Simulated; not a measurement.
# Cl2Zr, PBE: a self-consistent calculation at fixed positions

Program: an electronic-structure code (development build), plane waves with its own PAW datasets. The cell is a crystal's, with a point defect. It was generated, and needn't be a real material.

## Input

Lengths are in Å, energies in eV and positions fractional. Keys for the starting density, mixing and convergence are left out.

```yaml
crystal:
  lattice:
    - [1.59987, 2.928313, -0.01442]
    - [-1.64096, 2.952036, 0.025572]
    - [-0.090524, -1.943337, 8.523424]
  atoms:
    - { symbol: Cl, position: [0.391475, 0.371302, 0.115888] }
    - { symbol: Cl, position: [0.598811, 0.620197, 0.886246] }
    - { symbol: Zr, position: [0.857291, 0.853428, 0.624408] }
kpoints:
  mp_grid: { grid: [6, 6, 2], shift: [0.0, 0.5, 0.5] }
magnetization:
  spin_polarized: false
scf:
  occupations: { method: gaussian, width: 0.114 }
  lower_state_search: "off"
hamiltonian:
  pseudopotentials: { kind: paw }
  xc: pbe
basis:
  ecutwfc: 420
```

## Result

- Free energy: -6342.2508 eV per cell, -2114.0836 eV per atom (its zero depends on the PAW datasets)
- Energy extrapolated to zero smearing: -6342.2312 eV per cell
- Valence electrons: 26
- k-points at the start of the run: 36
- Spin: not polarised

Electrons near each atom are the smooth valence density's integral over a sphere (radii in Å: Cl 1.28, Zr 1.40). The spheres may overlap, only waves up to 11 Å⁻¹ are summed, and the values aren't ionic charges.

| Atom | Electrons |
|---|---|
| Cl 1 | 6.02 |
| Cl 2 | 6.10 |
| Zr 3 | 9.78 |

Long-wave Fourier components of the smooth valence density, as its integral over the cell times exp(-iG·r), in electrons:

| h k l | d, Å | Re | Im |
|---|---|---|---|
| 0 0 1 | 8.525 | 2.12 | 7.43 |
| 0 0 2 | 4.263 | 1.09 | -8.28 |
| 1 1 -1 | 2.920 | 1.07 | -3.02 |
| 1 1 0 | 2.867 | -0.35 | 5.31 |
| 0 1 0 | 2.845 | -1.28 | 4.06 |
| 0 0 3 | 2.842 | 0.35 | 4.29 |
| 1 0 0 | 2.798 | -1.64 | 3.87 |
| 0 1 -1 | 2.772 | 0.37 | -5.16 |
| 1 0 -1 | 2.766 | -0.58 | -5.20 |
| 1 1 -2 | 2.667 | -10.3 | -1.61 |
| 0 1 1 | 2.630 | -10.4 | -0.75 |
| 1 0 1 | 2.562 | -9.95 | -0.65 |
| 1 1 1 | 2.553 | 1.51 | -3.82 |
| 1 0 -2 | 2.491 | -1.03 | 2.93 |

This state isn't known to be the ground state.
